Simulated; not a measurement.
# Ni3Au, a composed functional: a self-consistent calculation at fixed positions

Program: an electronic-structure code (development build), plane waves with its own PAW datasets. The cell is a known structure type with other elements put in, then strained and with its atoms displaced. It was generated, and needn't be a real material.

## Input

Lengths are in Å, energies in eV and positions fractional. Keys for the starting density, mixing and convergence are left out.

```yaml
crystal:
  lattice:
    - [3.61764, -0.001444, 0.022996]
    - [-0.001444, 3.614963, 0.079465]
    - [0.022996, 0.079465, 3.600141]
  atoms:
    - { symbol: Ni, position: [0.982518, 0.493365, 0.489106] }
    - { symbol: Ni, position: [0.486655, 0.96773, 0.533285] }
    - { symbol: Ni, position: [0.4941, 0.506224, 0.061759] }
    - { symbol: Au, position: [0.950594, 0.963809, 0.014796] }
kpoints:
  mp_grid: { grid: [5, 5, 5], shift: [0.5, 0.0, 0.5] }
magnetization:
  spin_polarized: false
scf:
  occupations: { method: fermi_dirac }
  lower_state_search: "off"
hamiltonian:
  pseudopotentials: { kind: paw }
  xc: { exchange: { slater: 0.17, pbe: 0.83 }, correlation: pbe }
basis:
  ecutwfc: 420
```

## Result

- Free energy: -30554.1067 eV per cell, -7638.5267 eV per atom (its zero depends on the PAW datasets)
- Energy extrapolated to zero smearing: -30553.9724 eV per cell
- Valence electrons: 73
- k-points at the start of the run: 63
- Spin: not polarised

Electrons near each atom are the smooth valence density's integral over a sphere (radii in Å: Ni 1.38, Au 1.40). The spheres may overlap, only waves up to 11 Å⁻¹ are summed, and the values aren't ionic charges.

| Atom | Electrons |
|---|---|
| Ni 1 | 18.02 |
| Ni 2 | 18.00 |
| Ni 3 | 18.06 |
| Au 4 | 18.36 |

Long-wave Fourier components of the smooth valence density, as its integral over the cell times exp(-iG·r), in electrons:

| h k l | d, Å | Re | Im |
|---|---|---|---|
| 1 0 0 | 3.617 | -1.95 | 3.95 |
| 0 1 0 | 3.612 | -1.91 | 5.97 |
| 0 0 1 | 3.597 | -2.10 | -4.77 |
| 0 1 1 | 2.607 | -1.50 | 8.07 |
| 1 0 1 | 2.567 | -1.90 | 2.67 |
| 1 -1 0 | 2.558 | -2.50 | 2.41 |
| 1 1 0 | 2.554 | -3.31 | -0.35 |
| 1 0 -1 | 2.535 | -2.79 | 1.82 |
| 0 1 -1 | 2.495 | -1.37 | -6.43 |
| 1 1 1 | 2.123 | 38.7 | 2.38 |
| 1 -1 -1 | 2.107 | 39.0 | 7.19 |
| 1 -1 1 | 2.063 | 38.3 | -5.35 |
| 1 1 -1 | 2.044 | 35.7 | 14.2 |
| 2 0 0 | 1.809 | 33.1 | 7.77 |

This state isn't known to be the ground state.
